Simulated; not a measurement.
# Ga12Co4, PBE: a self-consistent calculation at fixed positions

Program: an electronic-structure code (development build), plane waves with its own PAW datasets. The cell is strained, with displaced atoms. It was generated, and needn't be a real material.

## Input

Lengths are in Å, energies in eV and positions fractional. Keys for the starting density, mixing and convergence are left out.

```yaml
crystal:
  lattice:
    - [6.305708, -0.068391, -0.065347]
    - [-0.068391, 6.36205, -0.06595]
    - [-0.067457, -0.06808, 6.367558]
  atoms:
    - { symbol: Ga, position: [0.171958, 0.199952, 0.207372] }
    - { symbol: Ga, position: [0.35684, 0.658574, 0.731201] }
    - { symbol: Ga, position: [0.831646, 0.85832, 0.251629] }
    - { symbol: Ga, position: [0.655977, 0.313155, 0.765309] }
    - { symbol: Ga, position: [0.647934, 0.381374, 0.227407] }
    - { symbol: Ga, position: [0.844336, 0.817753, 0.738017] }
    - { symbol: Ga, position: [0.319704, 0.675305, 0.266207] }
    - { symbol: Ga, position: [0.154938, 0.158685, 0.737452] }
    - { symbol: Co, position: [0.336545, 0.337041, 0.994768] }
    - { symbol: Co, position: [0.130805, 0.838743, 0.51033] }
    - { symbol: Co, position: [0.669677, 0.655654, 0.001017] }
    - { symbol: Co, position: [0.848889, 0.147437, 0.535642] }
    - { symbol: Ga, position: [0.990963, 0.499636, 0.98484] }
    - { symbol: Ga, position: [0.010959, 0.513871, 0.532911] }
    - { symbol: Ga, position: [0.525305, 0.993248, 0.464517] }
    - { symbol: Ga, position: [0.510297, 0.000822, 0.008964] }
kpoints:
  mp_grid: { grid: [3, 3, 3], shift: [0.0, 0.5, 0.0] }
magnetization:
  spin_polarized: false
scf:
  occupations: { method: fermi_dirac }
  lower_state_search: "off"
hamiltonian:
  pseudopotentials: { kind: paw }
  xc: pbe
basis:
  ecutwfc: 420
```

## Result

- Free energy: -65901.4963 eV per cell, -4118.8435 eV per atom (its zero depends on the PAW datasets)
- Energy extrapolated to zero smearing: -65901.3998 eV per cell
- Valence electrons: 224
- k-points at the start of the run: 14
- Spin: not polarised

Electrons near each atom are the smooth valence density's integral over a sphere (radii in Å: Ga 1.40, Co 1.39). The spheres may overlap, only waves up to 11 Å⁻¹ are summed, and the values aren't ionic charges.

| Atom | Electrons |
|---|---|
| Ga 1 | 12.48 |
| Ga 2 | 12.02 |
| Ga 3 | 12.21 |
| Ga 4 | 12.19 |
| Ga 5 | 12.05 |
| Ga 6 | 12.25 |
| Ga 7 | 12.05 |
| Ga 8 | 12.22 |
| Co 9 | 17.48 |
| Co 10 | 17.22 |
| Co 11 | 17.21 |
| Co 12 | 17.10 |
| Ga 13 | 12.17 |
| Ga 14 | 12.30 |
| Ga 15 | 12.11 |
| Ga 16 | 12.07 |

Long-wave Fourier components of the smooth valence density, as its integral over the cell times exp(-iG·r), in electrons:

| h k l | d, Å | Re | Im |
|---|---|---|---|
| 0 0 1 | 6.365 | 2.28 | 5.66 |
| 0 1 0 | 6.360 | -1.78 | 2.15 |
| 1 0 0 | 6.303 | 2.89 | 3.32 |
| 0 1 -1 | 4.548 | -36.0 | -8.79 |
| 1 0 -1 | 4.527 | -30.9 | -7.52 |
| 1 -1 0 | 4.527 | 3.84 | 1.69 |
| 0 1 1 | 4.452 | -29.4 | -10.6 |
| 1 0 1 | 4.432 | -35.6 | 9.92 |
| 1 1 0 | 4.429 | -5.77 | 7.06 |
| 1 -1 -1 | 3.689 | 36.1 | -3.88 |
| 1 -1 1 | 3.689 | 36.4 | -8.16 |
| 1 1 -1 | 3.687 | -41.5 | -12.3 |
| 1 1 1 | 3.586 | -41.2 | -2.62 |
| 0 0 2 | 3.183 | 13.9 | -14.3 |

This state isn't known to be the ground state.
